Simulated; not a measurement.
# AuCs2F6, r2SCAN: a self-consistent calculation at fixed positions

Program: an electronic-structure code (development build), plane waves with its own PAW datasets. The cell is a known structure type with other elements put in, then strained and with its atoms displaced. It was generated, and needn't be a real material.

## Input

Lengths are in Å, energies in eV and positions fractional. Keys for the starting density, mixing and convergence are left out.

```yaml
crystal:
  lattice:
    - [6.484996, -0.002356, 0.001912]
    - [-3.244538, 5.618265, -0.00137]
    - [0.001534, -0.000383, 5.202011]
  atoms:
    - { symbol: Au, position: [0.933119, 0.020425, 0.520021] }
    - { symbol: Cs, position: [0.677307, 0.317859, 0.201076] }
    - { symbol: Cs, position: [0.339956, 0.675629, 0.774714] }
    - { symbol: F, position: [0.136581, 0.331764, 0.224398] }
    - { symbol: F, position: [0.759372, 0.883831, 0.293608] }
    - { symbol: F, position: [0.161173, 0.849279, 0.287261] }
    - { symbol: F, position: [0.329892, 0.169122, 0.750888] }
    - { symbol: F, position: [0.846136, 0.716373, 0.739109] }
    - { symbol: F, position: [0.849102, 0.175575, 0.757021] }
kpoints:
  mp_grid: { grid: [3, 3, 4], shift: [0.0, 0.0, 0.0] }
magnetization:
  spin_polarized: false
scf:
  occupations: { method: cold, width: 0.112 }
  lower_state_search: "off"
hamiltonian:
  pseudopotentials: { kind: paw }
  xc: r2scan
basis:
  ecutwfc: 500
```

## Result

- Free energy: -29388.2411 eV per cell, -3265.3601 eV per atom (its zero depends on the PAW datasets)
- Energy extrapolated to zero smearing: -29388.2298 eV per cell
- Valence electrons: 79
- k-points at the start of the run: 19
- Spin: not polarised

Electrons near each atom are the smooth valence density's integral over a sphere (radii in Å: Au 1.40, Cs 1.40, F 0.96). The spheres may overlap, only waves up to 11 Å⁻¹ are summed, and the values aren't ionic charges.

| Atom | Electrons |
|---|---|
| Au 1 | 19.10 |
| Cs 2 | 6.68 |
| Cs 3 | 6.67 |
| F 4 | 6.60 |
| F 5 | 7.15 |
| F 6 | 6.59 |
| F 7 | 6.60 |
| F 8 | 6.63 |
| F 9 | 6.77 |

Long-wave Fourier components of the smooth valence density, as its integral over the cell times exp(-iG·r), in electrons:

| h k l | d, Å | Re | Im |
|---|---|---|---|
| 1 -1 0 | 5.618 | 15.8 | 8.72 |
| 0 1 0 | 5.617 | 20.7 | -3.47 |
| 1 0 0 | 5.615 | 21.1 | 7.43 |
| 0 0 1 | 5.202 | -15.0 | 2.68 |
| 1 -1 1 | 3.818 | -12.6 | -3.12 |
| 0 1 -1 | 3.817 | -17.0 | -3.76 |
| 1 0 1 | 3.817 | -15.1 | -8.65 |
| 0 1 1 | 3.816 | -15.7 | -1.56 |
| 1 -1 -1 | 3.816 | -13.8 | -8.54 |
| 1 0 -1 | 3.815 | -11.7 | -3.69 |
| 1 -2 0 | 3.244 | 5.80 | 2.21 |
| 2 -1 0 | 3.243 | 3.80 | 15.7 |
| 1 1 0 | 3.242 | 9.73 | 7.45 |
| 2 -2 0 | 2.809 | -10.4 | 7.78 |

This state isn't known to be the ground state.
